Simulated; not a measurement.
# Ge2Eu, PBE +U: a self-consistent calculation at fixed positions

Program: an electronic-structure code (development build), plane waves with its own PAW datasets. The cell is a known structure type with other elements put in, then strained and with its atoms displaced. It was generated, and needn't be a real material.

## Input

Lengths are in Å, energies in eV and positions fractional. Keys for the starting density, mixing and convergence are left out.

```yaml
crystal:
  lattice:
    - [2.098721, 3.665947, 0.004876]
    - [-2.127089, 3.682326, -0.004323]
    - [0.010175, 0.000353, 4.644596]
  atoms:
    - { symbol: Ge, position: [0.339067, 0.390384, 0.525077] }
    - { symbol: Ge, position: [0.655683, 0.654631, 0.485899] }
    - { symbol: Eu, position: [0.022228, 0.972986, 0.036051] }
kpoints:
  mp_grid: { grid: [5, 5, 4], shift: [0.5, 0.0, 0.5] }
magnetization:
  spin_polarized: true
scf:
  occupations: { method: fermi_dirac, width: 0.0213 }
hamiltonian:
  pseudopotentials: { kind: paw }
  xc: pbe
  hubbard:
    projectors: all-electron-ortho-atomic
    sites: [{ species: Eu, l: f, u_eff: 5.19 }]
basis:
  ecutwfc: 420
```

## Result

- Free energy: -17356.7647 eV per cell, -5785.5882 eV per atom (its zero depends on the PAW datasets)
- Energy extrapolated to zero smearing: -17356.7633 eV per cell
- Valence electrons: 45
- k-points at the start of the run: 50
- Spin: collinear
- Total spin moment of the cell: about 7.1 μB

Electrons near each atom are the smooth valence density's integral over a sphere (radii in Å: Ge 1.40, Eu 1.40). The spheres may overlap, only waves up to 11 Å⁻¹ are summed, and the values aren't ionic charges. The spin moments are the program's own, from other spheres that don't overlap.

| Atom | Electrons | Spin moment, μB |
|---|---|---|
| Ge 1 | 13.22 | -0.01 |
| Ge 2 | 13.21 | -0.01 |
| Eu 3 | 14.88 | 6.90 |

Eigenvalues of the Hubbard occupation matrices (spin up; spin down):

- Eu 3 4f: 0.98 0.99 0.99 0.99 0.99 0.99 0.99; 0.00 0.00 0.00 0.00 0.00 0.00 0.00

Long-wave Fourier components of the smooth valence density, as its integral over the cell times exp(-iG·r), in electrons:

| h k l | d, Å | Re | Im |
|---|---|---|---|
| 0 0 1 | 4.645 | -10.6 | -2.13 |
| 0 1 0 | 3.675 | -3.16 | 3.99 |
| 1 1 0 | 3.674 | 6.05 | 1.03 |
| 1 0 0 | 3.651 | -0.48 | -1.79 |
| 0 1 -1 | 2.887 | 19.6 | 2.47 |
| 1 1 1 | 2.882 | 11.6 | -2.23 |
| 1 1 -1 | 2.881 | 16.0 | 1.76 |
| 0 1 1 | 2.877 | 23.6 | -3.05 |
| 1 0 1 | 2.876 | 21.0 | -3.58 |
| 1 0 -1 | 2.865 | 17.6 | 1.24 |
| 0 0 2 | 2.322 | 22.4 | -4.34 |
| 1 2 0 | 2.126 | 19.6 | -2.23 |
| 1 -1 0 | 2.113 | 21.1 | 0.35 |
| 2 1 0 | 2.112 | 20.9 | -2.28 |

This state isn't known to be the ground state.
